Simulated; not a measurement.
# Cl4Ti2Er, a composed functional +U: a self-consistent calculation at fixed positions

Program: an electronic-structure code (development build), plane waves with its own PAW datasets. The cell is a known structure type with other elements put in, at an estimated volume. It was generated, and needn't be a real material.

## Input

Lengths are in Å, energies in eV and positions fractional. Keys for the starting density, mixing and convergence are left out.

```yaml
crystal:
  lattice:
    - [0.0, 0.0, 5.918564]
    - [3.627961, -3.627961, 2.959282]
    - [3.627961, 3.627961, -2.959282]
  symmetry: { detect: false, time_reversal: true }
  atoms:
    - { symbol: Cl, position: [0.3, 0.0, 0.6] }
    - { symbol: Cl, position: [0.3, 0.4, 0.0] }
    - { symbol: Cl, position: [0.7, 0.0, 0.4] }
    - { symbol: Cl, position: [0.7, 0.6, 0.0] }
    - { symbol: Ti, position: [0.75, 0.5, 0.5] }
    - { symbol: Ti, position: [0.25, 0.5, 0.5] }
    - { symbol: Er, position: [0.0, 0.0, 0.0] }
kpoints:
  mp_grid: { grid: [4, 4, 4], shift: [0.0, 0.5, 0.5] }
magnetization:
  spin_polarized: false
scf:
  occupations: { method: methfessel_paxton, width: 0.0136 }
hamiltonian:
  pseudopotentials: { kind: paw }
  xc: { exchange: b88, correlation: pbe }
  hubbard:
    projectors: all-electron-ortho-atomic
    sites:
      - { species: Er, l: f, u: 8.08, j: 0.49 }
      - { species: Ti, l: d, u: 1.91, j: 0.58 }
basis:
  ecutwfc: 420
```

## Result

- Free energy: -21461.8865 eV per cell, -3065.9838 eV per atom (its zero depends on the PAW datasets)
- Energy extrapolated to zero smearing: -21461.8863 eV per cell
- Valence electrons: 74
- k-points at the start of the run: 32
- Spin: not polarised

Electrons near each atom are the smooth valence density's integral over a sphere (radii in Å: Cl 1.28, Ti 1.40, Er 1.40). The spheres may overlap, only waves up to 11 Å⁻¹ are summed, and the values aren't ionic charges.

| Atom | Electrons |
|---|---|
| Cl 1 | 6.21 |
| Cl 2 | 6.21 |
| Cl 3 | 6.21 |
| Cl 4 | 6.21 |
| Ti 5 | 10.54 |
| Ti 6 | 10.54 |
| Er 7 | 19.91 |

Eigenvalues of the Hubbard occupation matrices (for one spin):

- Ti 5 3d: 0.06 0.07 0.07 0.58 0.65
- Ti 6 3d: 0.06 0.07 0.07 0.58 0.65
- Er 7 4f: 0.00 1.00 1.00 1.00 1.00 1.00 1.00

Long-wave Fourier components of the smooth valence density, as its integral over the cell times exp(-iG·r), in electrons:

| h k l | d, Å | Re | Im |
|---|---|---|---|
| 0 0 1 | 5.131 | 1.02 | 0.00 |
| 0 1 0 | 5.131 | 1.02 | 0.00 |
| 1 0 0 | 4.586 | 11.4 | 0.00 |
| 1 0 -1 | 4.586 | 11.4 | 0.00 |
| 1 1 0 | 4.586 | 11.4 | 0.00 |
| 1 1 -1 | 4.586 | 11.4 | 0.00 |
| 0 1 1 | 3.628 | 18.6 | 0.00 |
| 0 1 -1 | 3.628 | 18.6 | 0.00 |
| 2 1 -1 | 2.959 | 14.1 | 0.00 |
| 1 0 1 | 2.845 | 17.4 | 0.00 |
| 1 0 -2 | 2.845 | 17.4 | 0.00 |
| 1 1 1 | 2.845 | 17.4 | 0.00 |
| 1 1 -2 | 2.845 | 17.4 | 0.00 |
| 1 2 0 | 2.845 | 17.4 | 0.00 |

This state isn't known to be the ground state.
